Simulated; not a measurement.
# Sn2Th2Ni2, a composed functional: a self-consistent calculation at fixed positions

Program: an electronic-structure code (development build), plane waves with its own PAW datasets. The cell is disordered. It was generated, and needn't be a real material.

## Input

Lengths are in Å, energies in eV and positions fractional. Keys for the starting density, mixing and convergence are left out.

```yaml
crystal:
  lattice:
    - [5.706382, 0.558763, -0.975134]
    - [1.283622, 5.071606, -0.805751]
    - [0.43464, 0.095621, 5.39967]
  atoms:
    - { symbol: Sn, position: [0.776638, 0.554663, 0.573978] }
    - { symbol: Sn, position: [0.621018, 0.090652, 0.508051] }
    - { symbol: Th, position: [0.242058, 0.701337, 0.75126] }
    - { symbol: Th, position: [0.779835, 0.264582, 0.041611] }
    - { symbol: Ni, position: [0.253133, 0.417287, 0.211603] }
    - { symbol: Ni, position: [0.268474, 0.943771, 0.281382] }
kpoints:
  mp_grid: { grid: [4, 4, 4], shift: [0.5, 0.5, 0.5] }
magnetization:
  spin_polarized: false
scf:
  occupations: { method: fermi_dirac, width: 0.0261 }
  lower_state_search: "off"
hamiltonian:
  pseudopotentials: { kind: paw }
  xc: { exchange: slater, correlation: lyp }
basis:
  ecutwfc: 420
```

## Result

- Free energy: -48617.4087 eV per cell, -8102.9015 eV per atom (its zero depends on the PAW datasets)
- Energy extrapolated to zero smearing: -48617.4046 eV per cell
- Valence electrons: 88
- k-points at the start of the run: 32
- Spin: not polarised

Electrons near each atom are the smooth valence density's integral over a sphere (radii in Å: Sn 1.40, Th 1.40, Ni 1.38). The spheres may overlap, only waves up to 11 Å⁻¹ are summed, and the values aren't ionic charges.

| Atom | Electrons |
|---|---|
| Sn 1 | 12.51 |
| Sn 2 | 12.50 |
| Th 3 | 8.53 |
| Th 4 | 8.57 |
| Ni 5 | 17.42 |
| Ni 6 | 17.46 |

Long-wave Fourier components of the smooth valence density, as its integral over the cell times exp(-iG·r), in electrons:

| h k l | d, Å | Re | Im |
|---|---|---|---|
| 1 0 0 | 5.429 | -6.75 | -13.5 |
| 0 0 1 | 5.375 | -13.2 | -20.3 |
| 0 1 0 | 4.927 | -3.00 | -5.04 |
| 1 1 0 | 4.517 | 1.53 | 0.12 |
| 1 0 -1 | 3.917 | 33.9 | -13.1 |
| 0 1 -1 | 3.808 | 3.75 | 0.62 |
| 1 0 1 | 3.729 | -20.0 | -8.39 |
| 1 1 -1 | 3.691 | 9.60 | -2.21 |
| 0 1 1 | 3.478 | -15.2 | -11.3 |
| 1 1 1 | 3.264 | 7.44 | 7.09 |
| 1 -1 0 | 3.143 | -14.1 | -5.87 |
| 2 1 0 | 2.832 | 3.55 | -7.15 |
| 1 -1 1 | 2.749 | 7.94 | 7.64 |
| 2 0 0 | 2.715 | -37.8 | -0.71 |

This state isn't known to be the ground state.
